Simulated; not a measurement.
# GdCdBa4, PBE: a self-consistent calculation at fixed positions

Program: an electronic-structure code (development build), plane waves with its own PAW datasets. The cell is a crystal's, with a point defect. It was generated, and needn't be a real material.

## Input

Lengths are in Å, energies in eV and positions fractional. Keys for the starting density, mixing and convergence are left out.

```yaml
crystal:
  lattice:
    - [-2.367684, 2.402731, 7.592323]
    - [4.41132, -0.013977, -0.087146]
    - [-0.027955, 8.883404, 0.196615]
  atoms:
    - { symbol: Gd, position: [0.001648, 0.045009, 0.033117] }
    - { symbol: Cd, position: [0.981373, 0.03945, 0.465549] }
    - { symbol: Ba, position: [0.751296, 0.355084, 0.305543] }
    - { symbol: Ba, position: [0.748682, 0.323911, 0.7946] }
    - { symbol: Ba, position: [0.314611, 0.728101, 0.153455] }
    - { symbol: Ba, position: [0.246466, 0.545663, 0.726749] }
kpoints:
  mp_grid: { grid: [3, 4, 2], shift: [0.5, 0.5, 0.0] }
magnetization:
  spin_polarized: false
scf:
  occupations: { method: fermi_dirac }
  lower_state_search: "off"
hamiltonian:
  pseudopotentials: { kind: paw }
  xc: pbe
basis:
  ecutwfc: 420
```

## Result

- Free energy: -41377.1732 eV per cell, -6896.1955 eV per atom (its zero depends on the PAW datasets)
- Energy extrapolated to zero smearing: -41376.6132 eV per cell
- Valence electrons: 78
- k-points at the start of the run: 12
- Spin: not polarised

Electrons near each atom are the smooth valence density's integral over a sphere (radii in Å: Gd 1.40, Cd 1.40, Ba 1.40). The spheres may overlap, only waves up to 11 Å⁻¹ are summed, and the values aren't ionic charges.

| Atom | Electrons |
|---|---|
| Gd 1 | 15.91 |
| Cd 2 | 18.69 |
| Ba 3 | 7.40 |
| Ba 4 | 7.36 |
| Ba 5 | 7.36 |
| Ba 6 | 7.38 |

Long-wave Fourier components of the smooth valence density, as its integral over the cell times exp(-iG·r), in electrons:

| h k l | d, Å | Re | Im |
|---|---|---|---|
| 0 0 1 | 8.408 | 0.79 | -5.88 |
| 1 0 0 | 7.489 | 31.8 | 2.68 |
| 1 0 1 | 6.788 | -2.00 | -10.4 |
| 1 0 -1 | 4.865 | -5.87 | -0.41 |
| 1 0 2 | 4.309 | 13.8 | 3.12 |
| 1 -1 0 | 4.276 | 12.3 | 11.6 |
| 0 0 2 | 4.204 | 10.9 | 1.14 |
| 0 1 0 | 4.184 | 16.6 | -9.88 |
| 1 -1 1 | 3.951 | -5.75 | -5.12 |
| 2 0 1 | 3.925 | 0.72 | -9.82 |
| 0 1 1 | 3.899 | -0.47 | -6.23 |
| 2 0 0 | 3.745 | 9.75 | 6.50 |
| 1 -1 -1 | 3.686 | -3.23 | 3.05 |
| 0 1 -1 | 3.609 | -3.83 | 11.3 |

This state isn't known to be the ground state.
